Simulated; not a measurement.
# B2O6Li2Cd2, PBE: a self-consistent calculation at fixed positions

Program: an electronic-structure code (development build), plane waves with its own PAW datasets. The cell is strained, with displaced atoms. It was generated, and needn't be a real material.

## Input

Lengths are in Å, energies in eV and positions fractional. Keys for the starting density, mixing and convergence are left out.

```yaml
crystal:
  lattice:
    - [2.008208, 4.022558, 2.571306]
    - [6.201874, -0.000162, -0.016346]
    - [-0.019445, 0.203263, -5.266658]
  atoms:
    - { symbol: B, position: [0.192663, 0.73361, 0.920022] }
    - { symbol: B, position: [0.792815, 0.278333, 0.049547] }
    - { symbol: O, position: [0.398322, 0.83957, 0.868613] }
    - { symbol: O, position: [0.634752, 0.203317, 0.147448] }
    - { symbol: O, position: [0.288918, 0.703772, 0.216887] }
    - { symbol: O, position: [0.735165, 0.285655, 0.780328] }
    - { symbol: Li, position: [0.432168, 0.325643, 0.386703] }
    - { symbol: Li, position: [0.578145, 0.641108, 0.637495] }
    - { symbol: Cd, position: [0.13864, 0.232795, 0.734443] }
    - { symbol: Cd, position: [0.839114, 0.755062, 0.253393] }
    - { symbol: O, position: [0.060391, 0.29501, 0.329349] }
    - { symbol: O, position: [0.965476, 0.663865, 0.691999] }
kpoints:
  mp_grid: { grid: [5, 3, 4], shift: [0.0, 0.5, 0.5] }
magnetization:
  spin_polarized: false
scf:
  occupations: { method: fermi_dirac }
  lower_state_search: "off"
hamiltonian:
  pseudopotentials: { kind: paw }
  xc: pbe
basis:
  ecutwfc: 420
```

## Result

- Free energy: -20641.4458 eV per cell, -1720.1205 eV per atom (its zero depends on the PAW datasets)
- Energy extrapolated to zero smearing: -20641.4458 eV per cell
- Valence electrons: 88
- k-points at the start of the run: 30
- Spin: not polarised

Electrons near each atom are the smooth valence density's integral over a sphere (radii in Å: B 1.15, O 0.95, Li 1.40, Cd 1.40). The spheres may overlap, only waves up to 11 Å⁻¹ are summed, and the values aren't ionic charges.

| Atom | Electrons |
|---|---|
| B 1 | 4.39 |
| B 2 | 5.28 |
| O 3 | 5.76 |
| O 4 | 5.85 |
| O 5 | 5.82 |
| O 6 | 5.96 |
| Li 7 | 3.74 |
| Li 8 | 3.58 |
| Cd 9 | 18.96 |
| Cd 10 | 18.79 |
| O 11 | 5.80 |
| O 12 | 5.81 |

Long-wave Fourier components of the smooth valence density, as its integral over the cell times exp(-iG·r), in electrons:

| h k l | d, Å | Re | Im |
|---|---|---|---|
| 0 1 0 | 5.580 | -3.53 | -1.56 |
| 0 0 1 | 4.545 | 2.81 | 0.35 |
| 1 1 0 | 4.341 | -13.9 | -4.17 |
| 1 0 -1 | 4.334 | -25.3 | -0.87 |
| 1 0 0 | 4.119 | 16.3 | 1.56 |
| 0 1 1 | 3.979 | 26.2 | 3.01 |
| 1 1 -1 | 3.930 | -13.0 | 0.12 |
| 0 1 -1 | 3.196 | -14.7 | 1.39 |
| 1 -1 -1 | 3.072 | -5.99 | 1.53 |
| 1 2 0 | 2.996 | -15.4 | -6.20 |
| 0 2 0 | 2.790 | -47.3 | -2.54 |
| 1 -1 0 | 2.784 | 5.98 | 0.89 |
| 1 1 1 | 2.690 | 26.8 | 0.43 |
| 1 2 -1 | 2.668 | 9.00 | -0.56 |

This state isn't known to be the ground state.
